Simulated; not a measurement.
# GaAs2S6K2, r2SCAN: a self-consistent calculation at fixed positions

Program: an electronic-structure code (development build), plane waves with its own PAW datasets. The cell is a known structure type with other elements put in, then strained and with its atoms displaced. It was generated, and needn't be a real material.

## Input

Lengths are in Å, energies in eV and positions fractional. Keys for the starting density, mixing and convergence are left out.

```yaml
crystal:
  lattice:
    - [3.224191, 5.851573, -0.074949]
    - [-3.416821, 5.962789, 0.024238]
    - [-0.106378, -0.031401, 7.097829]
  atoms:
    - { symbol: Ga, position: [0.006788, 0.989329, 0.987462] }
    - { symbol: As, position: [0.339968, 0.335404, 0.10358] }
    - { symbol: As, position: [0.67284, 0.654456, 0.932157] }
    - { symbol: S, position: [0.12452, 0.199535, 0.21901] }
    - { symbol: S, position: [0.661993, 0.126758, 0.236936] }
    - { symbol: S, position: [0.198869, 0.675931, 0.232681] }
    - { symbol: S, position: [0.894598, 0.760664, 0.759487] }
    - { symbol: S, position: [0.34054, 0.875428, 0.774157] }
    - { symbol: S, position: [0.801419, 0.317458, 0.796323] }
    - { symbol: K, position: [0.325268, 0.336114, 0.585444] }
    - { symbol: K, position: [0.680595, 0.661498, 0.398114] }
kpoints:
  mp_grid: { grid: [3, 3, 3], shift: [0.5, 0.5, 0.0] }
magnetization:
  spin_polarized: false
scf:
  occupations: { method: gaussian, width: 0.0115 }
  lower_state_search: "off"
hamiltonian:
  pseudopotentials: { kind: paw }
  xc: r2scan
basis:
  ecutwfc: 500
```

## Result

- Free energy: -22045.8647 eV per cell, -2004.1695 eV per atom (its zero depends on the PAW datasets)
- Energy extrapolated to zero smearing: -22045.8642 eV per cell
- Valence electrons: 97
- k-points at the start of the run: 14
- Spin: not polarised

Electrons near each atom are the smooth valence density's integral over a sphere (radii in Å: Ga 1.40, As 1.40, S 1.32, K 1.40). The spheres may overlap, only waves up to 11 Å⁻¹ are summed, and the values aren't ionic charges.

| Atom | Electrons |
|---|---|
| Ga 1 | 11.89 |
| As 2 | 14.41 |
| As 3 | 14.18 |
| S 4 | 5.31 |
| S 5 | 5.46 |
| S 6 | 5.33 |
| S 7 | 5.25 |
| S 8 | 5.35 |
| S 9 | 5.36 |
| K 10 | 7.83 |
| K 11 | 7.82 |

Long-wave Fourier components of the smooth valence density, as its integral over the cell times exp(-iG·r), in electrons:

| h k l | d, Å | Re | Im |
|---|---|---|---|
| 0 0 1 | 7.095 | 26.8 | -2.50 |
| 1 1 0 | 5.904 | -4.33 | 0.25 |
| 0 1 0 | 5.869 | -5.91 | 0.36 |
| 1 0 0 | 5.705 | -3.01 | -0.23 |
| 0 1 1 | 4.572 | -5.52 | 2.24 |
| 1 1 -1 | 4.560 | -3.47 | -4.21 |
| 1 1 1 | 4.518 | 19.3 | -0.99 |
| 1 0 -1 | 4.514 | 16.0 | -1.44 |
| 0 1 -1 | 4.474 | 16.1 | -0.47 |
| 1 0 1 | 4.381 | -4.17 | 4.32 |
| 0 0 2 | 3.548 | 5.19 | 0.34 |
| 1 2 0 | 3.436 | 35.6 | -0.22 |
| 2 1 0 | 3.337 | 35.1 | -1.34 |
| 1 -1 0 | 3.318 | 33.8 | -3.57 |

This state isn't known to be the ground state.
